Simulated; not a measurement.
# La2S4Rb2, PBE: a self-consistent calculation at fixed positions

Program: an electronic-structure code (development build), plane waves with its own PAW datasets. The cell is a slab in vacuum. It was generated, and needn't be a real material.

## Input

Lengths are in Å, energies in eV and positions fractional. Keys for the starting density, mixing and convergence are left out.

```yaml
crystal:
  lattice:
    - [8.072902, 0.0, 0.0]
    - [-1.142798, 4.158333, 0.0]
    - [0.0, 0.0, 19.22896]
  atoms:
    - { symbol: La, position: [0.53877, 0.325706, 0.073038] }
    - { symbol: La, position: [0.619371, 0.861554, 0.271619] }
    - { symbol: S, position: [0.745626, 0.939919, 0.128244] }
    - { symbol: S, position: [0.831036, 0.488112, 0.31908] }
    - { symbol: S, position: [0.316372, 0.72465, 0.017253] }
    - { symbol: S, position: [0.386557, 0.236736, 0.217976] }
    - { symbol: Rb, position: [0.083792, 0.59178, 0.169916] }
    - { symbol: Rb, position: [0.143347, 0.131273, 0.36356] }
kpoints:
  mp_grid: { grid: [3, 4, 1], shift: [0.5, 0.0, 0.0] }
magnetization:
  spin_polarized: false
scf:
  occupations: { method: fermi_dirac }
  lower_state_search: "off"
hamiltonian:
  pseudopotentials: { kind: paw }
  xc: pbe
basis:
  ecutwfc: 420
```

## Result

- Free energy: -22655.2003 eV per cell, -2831.9000 eV per atom (its zero depends on the PAW datasets)
- Energy extrapolated to zero smearing: -22655.1678 eV per cell
- Valence electrons: 64
- k-points at the start of the run: 7
- Spin: not polarised

Electrons near each atom are the smooth valence density's integral over a sphere (radii in Å: La 1.40, S 1.32, Rb 1.40). The spheres may overlap, only waves up to 11 Å⁻¹ are summed, and the values aren't ionic charges.

| Atom | Electrons |
|---|---|
| La 1 | 8.11 |
| La 2 | 8.14 |
| S 3 | 5.31 |
| S 4 | 5.30 |
| S 5 | 5.17 |
| S 6 | 5.29 |
| Rb 7 | 7.46 |
| Rb 8 | 7.45 |

Long-wave Fourier components of the smooth valence density, as the integral over the cell of the density times exp(-iG·r), in electrons:

| h k l | d, Å | Re | Im |
|---|---|---|---|
| 0 0 1 | 19.229 | 15.5 | -45.6 |
| 0 0 2 | 9.614 | -12.6 | -8.72 |
| 1 0 0 | 7.784 | -7.74 | 0.09 |
| 1 0 1 | 7.215 | -7.50 | 1.67 |
| 1 0 -1 | 7.215 | -14.3 | -3.97 |
| 0 0 3 | 6.410 | 6.87 | -3.28 |
| 1 0 2 | 6.050 | -1.20 | 1.80 |
| 1 0 -2 | 6.050 | -4.84 | -14.1 |
| 1 0 3 | 4.948 | -4.96 | -2.22 |
| 1 0 -3 | 4.948 | -0.96 | 0.69 |
| 0 0 4 | 4.807 | -2.69 | -9.18 |
| 0 1 0 | 4.158 | -0.38 | -0.63 |
| 1 -1 0 | 4.154 | -0.23 | -1.22 |
| 1 0 4 | 4.090 | -3.35 | 6.69 |

This state isn't known to be the ground state.
